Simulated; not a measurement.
# OPa, PBE: a self-consistent calculation at fixed positions

Program: an electronic-structure code (development build), plane waves with its own PAW datasets. The cell matches entry 1537781 of the Crystallography Open Database, at 1.035 times its volume per atom.

## Input

Lengths are in Å, energies in eV and positions fractional. Keys for the starting density, mixing and convergence are left out.

```yaml
crystal:
  lattice:
    - [0.0, 2.489679, 2.489679]
    - [2.489679, 0.0, 2.489679]
    - [2.489679, 2.489679, 0.0]
  atoms:
    - { symbol: O, position: [0.0, 0.0, 0.0] }
    - { symbol: Pa, position: [0.5, 0.5, 0.5] }
kpoints:
  mp_grid: { grid: [6, 6, 6], shift: [0.0, 0.0, 0.0] }
magnetization:
  spin_polarized: false
scf:
  occupations: { method: fermi_dirac }
  lower_state_search: "off"
hamiltonian:
  pseudopotentials: { kind: paw }
  xc: pbe
basis:
  ecutwfc: 420
```

## Result

- Free energy: -14217.6698 eV per cell, -7108.8349 eV per atom (its zero depends on the PAW datasets)
- Energy extrapolated to zero smearing: -14217.6002 eV per cell
- Valence electrons: 19
- k-points at the start of the run: 16
- Spin: not polarised

Electrons near each atom are the smooth valence density's integral over a sphere (radii in Å: O 0.95, Pa 1.40). The spheres may overlap, only waves up to 11 Å⁻¹ are summed, and the values aren't ionic charges.

| Atom | Electrons |
|---|---|
| O 1 | 5.69 |
| Pa 2 | 9.89 |

Long-wave Fourier components of the smooth valence density, as its integral over the cell times exp(-iG·r), in electrons:

| h k l | d, Å | Re | Im |
|---|---|---|---|
| 0 0 1 | 2.875 | -0.11 | 0.00 |
| 0 1 0 | 2.875 | -0.11 | 0.00 |
| 1 0 0 | 2.875 | -0.11 | 0.00 |
| 1 1 1 | 2.875 | -0.11 | 0.00 |
| 0 1 1 | 2.490 | 7.00 | 0.00 |
| 1 0 1 | 2.490 | 7.00 | 0.00 |
| 1 1 0 | 2.490 | 7.00 | 0.00 |
| 0 1 -1 | 1.760 | 3.45 | 0.00 |
| 1 0 -1 | 1.760 | 3.45 | 0.00 |
| 1 1 2 | 1.760 | 3.45 | 0.00 |
| 1 -1 0 | 1.760 | 3.45 | 0.00 |
| 1 2 1 | 1.760 | 3.45 | 0.00 |
| 2 1 1 | 1.760 | 3.45 | 0.00 |
| 0 1 2 | 1.501 | 1.54 | 0.00 |

This state isn't known to be the ground state.
